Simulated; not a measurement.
# Ta2C2, a composed functional: a self-consistent calculation at fixed positions

Program: an electronic-structure code (development build), plane waves with its own PAW datasets. The cell is strained, with displaced atoms. It was generated, and needn't be a real material.

## Input

Lengths are in Å, energies in eV and positions fractional. Keys for the starting density, mixing and convergence are left out.

```yaml
crystal:
  lattice:
    - [-2.35767, 4.193233, 2.217628]
    - [2.193244, -0.063137, 2.179476]
    - [2.234181, 2.086909, -0.104074]
  atoms:
    - { symbol: Ta, position: [0.961177, 0.950788, 0.073659] }
    - { symbol: Ta, position: [0.532631, 0.535051, 0.010201] }
    - { symbol: C, position: [0.28239, 0.778078, 0.402089] }
    - { symbol: C, position: [0.776002, 0.264796, 0.49654] }
kpoints:
  mp_grid: { grid: [4, 7, 7], shift: [0.0, 0.5, 0.0] }
magnetization:
  spin_polarized: false
scf:
  occupations: { method: cold, width: 0.0493 }
  lower_state_search: "off"
hamiltonian:
  pseudopotentials: { kind: paw }
  xc: { exchange: r2scan, correlation: pbe }
basis:
  ecutwfc: 500
```

## Result

- Free energy: -20388.7505 eV per cell, -5097.1876 eV per atom (its zero depends on the PAW datasets)
- Energy extrapolated to zero smearing: -20388.7503 eV per cell
- Valence electrons: 34
- k-points at the start of the run: 99
- Spin: not polarised

Electrons near each atom are the smooth valence density's integral over a sphere (radii in Å: Ta 1.40, C 1.06). The spheres may overlap, only waves up to 11 Å⁻¹ are summed, and the values aren't ionic charges.

| Atom | Electrons |
|---|---|
| Ta 1 | 12.06 |
| Ta 2 | 11.94 |
| C 3 | 4.07 |
| C 4 | 4.56 |

Long-wave Fourier components of the smooth valence density, as its integral over the cell times exp(-iG·r), in electrons:

| h k l | d, Å | Re | Im |
|---|---|---|---|
| 1 0 0 | 5.127 | -0.24 | 4.50 |
| 0 1 0 | 2.680 | 0.05 | 2.99 |
| 0 1 1 | 2.632 | 1.27 | 0.97 |
| 0 0 1 | 2.599 | 6.59 | -4.13 |
| 1 0 1 | 2.593 | -1.11 | 0.12 |
| 2 0 0 | 2.563 | 5.78 | 1.89 |
| 1 -1 0 | 2.542 | 6.57 | -0.07 |
| 1 1 1 | 2.443 | 5.66 | -1.92 |
| 1 -1 -1 | 2.252 | 11.4 | 0.90 |
| 1 1 0 | 2.237 | 10.7 | -0.53 |
| 1 0 -1 | 2.115 | -0.11 | 2.63 |
| 2 0 1 | 2.106 | 9.93 | -1.78 |
| 2 -1 0 | 2.015 | -0.01 | 1.22 |
| 2 1 1 | 1.936 | 0.01 | 3.15 |

This state isn't known to be the ground state.
